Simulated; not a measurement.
# Nb6S6, r2SCAN: a self-consistent calculation at fixed positions

Program: an electronic-structure code (development build), plane waves with its own PAW datasets. The cell is a known structure type with other elements put in, then strained and with its atoms displaced. It was generated, and needn't be a real material.

## Input

Lengths are in Å, energies in eV and positions fractional. Keys for the starting density, mixing and convergence are left out.

```yaml
crystal:
  lattice:
    - [1.843808, 3.407008, 0.059765]
    - [-1.8991, 3.438931, 0.077974]
    - [-0.078583, 0.343194, 16.991105]
  atoms:
    - { symbol: Nb, position: [0.282469, 0.43597, 0.766982] }
    - { symbol: Nb, position: [0.731335, 0.673408, 0.244554] }
    - { symbol: Nb, position: [0.388396, 0.338627, 0.099473] }
    - { symbol: Nb, position: [0.745567, 0.643337, 0.593816] }
    - { symbol: Nb, position: [0.320992, 0.343376, 0.402891] }
    - { symbol: Nb, position: [0.70825, 0.73893, 0.892616] }
    - { symbol: S, position: [0.352552, 0.34105, 0.2555] }
    - { symbol: S, position: [0.627118, 0.691118, 0.75307] }
    - { symbol: S, position: [0.06384, 0.963642, 0.052183] }
    - { symbol: S, position: [0.991733, 0.990608, 0.564957] }
    - { symbol: S, position: [0.925729, 0.060141, 0.433045] }
    - { symbol: S, position: [0.004527, 0.095588, 0.932973] }
kpoints:
  mp_grid: { grid: [6, 5, 1], shift: [0.0, 0.5, 0.5] }
magnetization:
  spin_polarized: false
scf:
  occupations: { method: fermi_dirac }
  lower_state_search: "off"
hamiltonian:
  pseudopotentials: { kind: paw }
  xc: r2scan
basis:
  ecutwfc: 500
```

## Result

- Free energy: -32813.7542 eV per cell, -2734.4795 eV per atom (its zero depends on the PAW datasets)
- Energy extrapolated to zero smearing: -32813.5941 eV per cell
- Valence electrons: 114
- k-points at the start of the run: 16
- Spin: not polarised

Electrons near each atom are the smooth valence density's integral over a sphere (radii in Å: Nb 1.40, S 1.32). The spheres may overlap, only waves up to 11 Å⁻¹ are summed, and the values aren't ionic charges.

| Atom | Electrons |
|---|---|
| Nb 1 | 11.95 |
| Nb 2 | 11.91 |
| Nb 3 | 11.52 |
| Nb 4 | 11.72 |
| Nb 5 | 11.81 |
| Nb 6 | 11.75 |
| S 7 | 6.30 |
| S 8 | 6.27 |
| S 9 | 6.02 |
| S 10 | 6.09 |
| S 11 | 6.11 |
| S 12 | 6.05 |

Long-wave Fourier components of the smooth valence density, as the integral over the cell of the density times exp(-iG·r), in electrons:

| h k l | d, Å | Re | Im |
|---|---|---|---|
| 0 0 1 | 16.980 | 1.11 | 0.66 |
| 0 0 2 | 8.490 | -4.16 | 3.61 |
| 0 0 3 | 5.660 | -6.27 | 0.55 |
| 0 0 4 | 4.245 | -4.27 | -5.46 |
| 1 1 0 | 3.421 | -16.7 | 8.48 |
| 0 0 5 | 3.396 | 6.30 | -2.41 |
| 1 1 1 | 3.380 | 7.67 | 0.36 |
| 1 1 -1 | 3.327 | -6.19 | 0.79 |
| 0 1 0 | 3.306 | -15.3 | 2.80 |
| 0 1 1 | 3.262 | -8.05 | -0.02 |
| 1 0 0 | 3.261 | -5.73 | 3.28 |
| 0 1 -1 | 3.229 | 12.7 | 2.00 |
| 1 1 2 | 3.218 | 10.4 | -6.07 |
| 1 0 1 | 3.209 | -8.06 | 1.41 |

This state isn't known to be the ground state.
